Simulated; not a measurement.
# Ag2La2Sb4, PBE: a self-consistent calculation at fixed positions

Program: an electronic-structure code (development build), plane waves with its own PAW datasets. The cell is disordered. It was generated, and needn't be a real material.

## Input

Lengths are in Å, energies in eV and positions fractional. Keys for the starting density, mixing and convergence are left out.

```yaml
crystal:
  lattice:
    - [6.794782, -0.10405, 0.018826]
    - [-0.383785, 5.113676, 1.079527]
    - [-0.51079, 0.305342, 6.148809]
  atoms:
    - { symbol: Ag, position: [0.732133, 0.43631, 0.665087] }
    - { symbol: Ag, position: [0.959806, 0.28525, 0.162045] }
    - { symbol: La, position: [0.994779, 0.964955, 0.675571] }
    - { symbol: La, position: [0.493019, 0.876083, 0.765853] }
    - { symbol: Sb, position: [0.292582, 0.305095, 0.926868] }
    - { symbol: Sb, position: [0.141688, 0.774097, 0.194741] }
    - { symbol: Sb, position: [0.713798, 0.820248, 0.257625] }
    - { symbol: Sb, position: [0.565572, 0.290417, 0.283409] }
kpoints:
  mp_grid: { grid: [3, 4, 3], shift: [0.0, 0.0, 0.0] }
magnetization:
  spin_polarized: false
scf:
  occupations: { method: tetrahedron }
  lower_state_search: "off"
hamiltonian:
  pseudopotentials: { kind: paw }
  xc: pbe
basis:
  ecutwfc: 420
```

## Result

- Free energy: -53619.4902 eV per cell, -6702.4363 eV per atom (its zero depends on the PAW datasets)
- Valence electrons: 120
- k-points at the start of the run: 19
- Spin: not polarised

Electrons near each atom are the smooth valence density's integral over a sphere (radii in Å: Ag 1.40, La 1.40, Sb 1.40). The spheres may overlap, only waves up to 11 Å⁻¹ are summed, and the values aren't ionic charges.

| Atom | Electrons |
|---|---|
| Ag 1 | 18.16 |
| Ag 2 | 18.16 |
| La 3 | 8.28 |
| La 4 | 8.32 |
| Sb 5 | 13.27 |
| Sb 6 | 13.11 |
| Sb 7 | 13.26 |
| Sb 8 | 13.25 |

Long-wave Fourier components of the smooth valence density, as its integral over the cell times exp(-iG·r), in electrons:

| h k l | d, Å | Re | Im |
|---|---|---|---|
| 1 0 0 | 6.757 | 4.59 | 16.6 |
| 0 0 1 | 5.955 | 10.0 | -16.0 |
| 0 1 0 | 5.049 | -6.28 | -15.6 |
| 1 0 -1 | 4.608 | 4.96 | -10.2 |
| 0 1 1 | 4.449 | 1.91 | -13.5 |
| 1 0 1 | 4.340 | 9.37 | -30.4 |
| 1 -1 0 | 4.186 | 0.74 | -9.48 |
| 1 1 0 | 3.917 | 5.97 | -8.09 |
| 1 -1 -1 | 3.911 | -6.32 | 7.19 |
| 1 1 1 | 3.547 | 2.17 | 1.41 |
| 0 1 -1 | 3.444 | -0.82 | -2.59 |
| 2 0 0 | 3.379 | -4.51 | -11.7 |
| 1 -1 1 | 3.084 | 11.1 | 19.3 |
| 1 1 -1 | 3.053 | -21.2 | 4.10 |

This state isn't known to be the ground state.
